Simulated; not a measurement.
# Ca2O4H4, a composed functional: a self-consistent calculation at fixed positions

Program: an electronic-structure code (development build), plane waves with its own PAW datasets. The cell is a known structure type with other elements put in, at an estimated volume, with no exact symmetry. It was generated, and needn't be a real material.

## Input

Lengths are in Å, energies in eV and positions fractional. Keys for the starting density, mixing and convergence are left out.

```yaml
crystal:
  lattice:
    - [-0.11935937, 6.14120695, -0.10201376]
    - [-3.46927498, 0.06890662, 0.03318042]
    - [-0.04533309, -0.08046902, 4.93856948]
  atoms:
    - { symbol: Ca, position: [0.000434, 0.999388, 0.000881] }
    - { symbol: Ca, position: [0.500884, 0.502055, 0.002037] }
    - { symbol: O, position: [0.336461, 0.996396, 0.75012] }
    - { symbol: O, position: [0.833873, 0.503695, 0.745632] }
    - { symbol: O, position: [0.16568, 0.49901, 0.252837] }
    - { symbol: O, position: [0.66601, 0.002601, 0.2545] }
    - { symbol: H, position: [0.334656, 0.003991, 0.547967] }
    - { symbol: H, position: [0.835523, 0.498904, 0.552827] }
    - { symbol: H, position: [0.168633, 0.497552, 0.451789] }
    - { symbol: H, position: [0.664192, 0.003487, 0.452538] }
kpoints:
  mp_grid: { grid: [3, 5, 4], shift: [0.0, 0.0, 0.5] }
magnetization:
  spin_polarized: false
scf:
  occupations: { method: gaussian, width: 0.1404 }
  lower_state_search: "off"
hamiltonian:
  pseudopotentials: { kind: paw }
  xc:
    exchange: { pbe: { weight: 1.0, kappa: 0.469, mu: 0.2684 } }
    correlation: pbe
basis:
  ecutwfc: 420
```

## Result

- Free energy: -5989.4286 eV per cell, -598.9429 eV per atom (its zero depends on the PAW datasets)
- Energy extrapolated to zero smearing: -5989.4286 eV per cell
- Valence electrons: 48
- k-points at the start of the run: 30
- Spin: not polarised

Electrons near each atom are the smooth valence density's integral over a sphere (radii in Å: Ca 1.40, O 0.95, H 0.66). The spheres may overlap, only waves up to 11 Å⁻¹ are summed, and the values aren't ionic charges.

| Atom | Electrons |
|---|---|
| Ca 1 | 8.59 |
| Ca 2 | 8.60 |
| O 3 | 5.81 |
| O 4 | 5.85 |
| O 5 | 5.83 |
| O 6 | 5.83 |
| H 7 | 0.97 |
| H 8 | 1.09 |
| H 9 | 1.01 |
| H 10 | 1.02 |

Long-wave Fourier components of the smooth valence density, as its integral over the cell times exp(-iG·r), in electrons:

| h k l | d, Å | Re | Im |
|---|---|---|---|
| 1 0 0 | 6.135 | -0.09 | 0.07 |
| 0 0 1 | 4.936 | 12.1 | -0.12 |
| 1 0 -1 | 3.910 | 0.03 | -0.13 |
| 1 0 1 | 3.784 | -0.10 | -0.16 |
| 0 1 0 | 3.467 | -0.01 | 0.18 |
| 1 1 0 | 3.071 | 1.14 | -0.04 |
| 2 0 0 | 3.067 | 1.56 | -0.03 |
| 1 -1 0 | 2.968 | 1.01 | 0.01 |
| 0 1 1 | 2.864 | -0.23 | 0.14 |
| 0 1 -1 | 2.811 | 0.38 | 0.09 |
| 2 0 -1 | 2.645 | 26.2 | -0.02 |
| 1 1 1 | 2.608 | 25.7 | -0.36 |
| 1 1 -1 | 2.607 | -3.69 | 0.02 |
| 1 -1 -1 | 2.582 | -3.60 | 0.04 |

This state isn't known to be the ground state.
